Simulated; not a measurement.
# O4Os2, PBE: a self-consistent calculation at fixed positions

Program: an electronic-structure code (development build), plane waves with its own PAW datasets. The cell is strained, with displaced atoms. It was generated, and needn't be a real material.

## Input

Lengths are in Å, energies in eV and positions fractional. Keys for the starting density, mixing and convergence are left out.

```yaml
crystal:
  lattice:
    - [4.562626, 0.00151, 0.00874]
    - [0.00151, 4.49489, -0.008288]
    - [0.006181, -0.005862, 3.190426]
  atoms:
    - { symbol: O, position: [0.328788, 0.279918, 0.979303] }
    - { symbol: O, position: [0.207677, 0.782808, 0.504447] }
    - { symbol: O, position: [0.76619, 0.699983, 0.014581] }
    - { symbol: O, position: [0.824571, 0.193905, 0.447459] }
    - { symbol: Os, position: [0.007877, 0.005851, 0.997045] }
    - { symbol: Os, position: [0.492117, 0.558207, 0.515675] }
kpoints:
  mp_grid: { grid: [4, 4, 6], shift: [0.5, 0.0, 0.5] }
magnetization:
  spin_polarized: true
scf:
  occupations: { method: fermi_dirac }
hamiltonian:
  pseudopotentials: { kind: paw }
  xc: pbe
basis:
  ecutwfc: 420
```

## Result

- Free energy: -25031.2327 eV per cell, -4171.8721 eV per atom (its zero depends on the PAW datasets)
- Energy extrapolated to zero smearing: -25031.1735 eV per cell
- Valence electrons: 56
- k-points at the start of the run: 48
- Spin: collinear, with every site's spin moment under 0.01 μB

Electrons near each atom are the smooth valence density's integral over a sphere (radii in Å: O 0.95, Os 1.40). The spheres may overlap, only waves up to 11 Å⁻¹ are summed, and the values aren't ionic charges.

| Atom | Electrons |
|---|---|
| O 1 | 5.71 |
| O 2 | 6.02 |
| O 3 | 5.84 |
| O 4 | 5.74 |
| Os 5 | 15.87 |
| Os 6 | 15.61 |

Long-wave Fourier components of the smooth valence density, as its integral over the cell times exp(-iG·r), in electrons:

| h k l | d, Å | Re | Im |
|---|---|---|---|
| 1 0 0 | 4.563 | 1.76 | -0.94 |
| 0 1 0 | 4.495 | 1.08 | 3.80 |
| 1 1 0 | 3.203 | 19.6 | -2.08 |
| 1 -1 0 | 3.201 | 19.5 | 1.84 |
| 0 0 1 | 3.190 | 0.29 | -0.08 |
| 1 0 1 | 2.619 | 13.3 | -0.52 |
| 1 0 -1 | 2.610 | 8.99 | 2.39 |
| 0 1 -1 | 2.606 | 11.5 | -2.49 |
| 0 1 1 | 2.597 | 9.92 | -4.40 |
| 2 0 0 | 2.281 | 2.38 | 4.73 |
| 1 -1 1 | 2.266 | 12.9 | -4.49 |
| 1 1 1 | 2.260 | -12.7 | 2.66 |
| 1 1 -1 | 2.260 | -12.1 | 3.40 |
| 1 -1 -1 | 2.254 | 11.7 | -7.49 |

This state isn't known to be the ground state.
